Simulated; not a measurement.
# F2S2Ho2, PBE: a self-consistent calculation at fixed positions

Program: an electronic-structure code (development build), plane waves with its own PAW datasets. The cell is strained, with displaced atoms. It was generated, and needn't be a real material.

## Input

Lengths are in Å, energies in eV and positions fractional. Keys for the starting density, mixing and convergence are left out.

```yaml
crystal:
  lattice:
    - [3.697736, -0.026542, -0.14612]
    - [-0.026542, 3.777906, -0.067615]
    - [-0.264667, -0.122471, 6.652766]
  atoms:
    - { symbol: F, position: [0.761247, 0.254208, 0.995608] }
    - { symbol: F, position: [0.293519, 0.740057, 0.021482] }
    - { symbol: S, position: [0.197755, 0.24016, 0.652983] }
    - { symbol: S, position: [0.802463, 0.789151, 0.379142] }
    - { symbol: Ho, position: [0.237822, 0.298615, 0.212844] }
    - { symbol: Ho, position: [0.745656, 0.70822, 0.770512] }
kpoints:
  mp_grid: { grid: [5, 5, 3], shift: [0.5, 0.0, 0.0] }
magnetization:
  spin_polarized: true
scf:
  occupations: { method: fermi_dirac }
hamiltonian:
  pseudopotentials: { kind: paw }
  xc: pbe
basis:
  ecutwfc: 420
```

## Result

- Free energy: -26069.9428 eV per cell, -4344.9905 eV per atom (its zero depends on the PAW datasets)
- Energy extrapolated to zero smearing: -26069.8947 eV per cell
- Valence electrons: 68
- k-points at the start of the run: 38
- Spin: collinear
- Total spin moment of the cell: about -0.1 μB

Electrons near each atom are the smooth valence density's integral over a sphere (radii in Å: F 0.96, S 1.32, Ho 1.40). The spheres may overlap, only waves up to 11 Å⁻¹ are summed, and the values aren't ionic charges. The spin moments are the program's own, from other spheres that don't overlap.

| Atom | Electrons | Spin moment, μB |
|---|---|---|
| F 1 | 6.77 | 0.00 |
| F 2 | 6.77 | -0.01 |
| S 3 | 5.48 | 0.01 |
| S 4 | 5.45 | -0.03 |
| Ho 5 | 18.91 | -3.71 |
| Ho 6 | 18.91 | 3.73 |

Long-wave Fourier components of the smooth valence density, as its integral over the cell times exp(-iG·r), in electrons:

| h k l | d, Å | Re | Im |
|---|---|---|---|
| 0 0 1 | 6.634 | 13.2 | 0.32 |
| 0 1 0 | 3.776 | -8.11 | 0.08 |
| 1 0 0 | 3.689 | 1.86 | 0.25 |
| 1 0 -1 | 3.339 | 22.4 | -0.59 |
| 0 1 -1 | 3.335 | 18.9 | -2.05 |
| 0 0 2 | 3.317 | -16.5 | -3.80 |
| 0 1 1 | 3.230 | -23.8 | -1.66 |
| 1 0 1 | 3.120 | -26.0 | -2.67 |
| 1 -1 0 | 2.660 | 17.6 | 4.03 |
| 1 1 0 | 2.617 | -17.2 | -1.92 |
| 1 0 -2 | 2.570 | 11.9 | 0.26 |
| 0 1 -2 | 2.539 | 15.7 | -1.65 |
| 1 1 -1 | 2.506 | 0.63 | -0.76 |
| 1 -1 -1 | 2.496 | -14.4 | 0.93 |

This state isn't known to be the ground state. An open f shell has many self-consistent states, and a run often ends in a higher one.
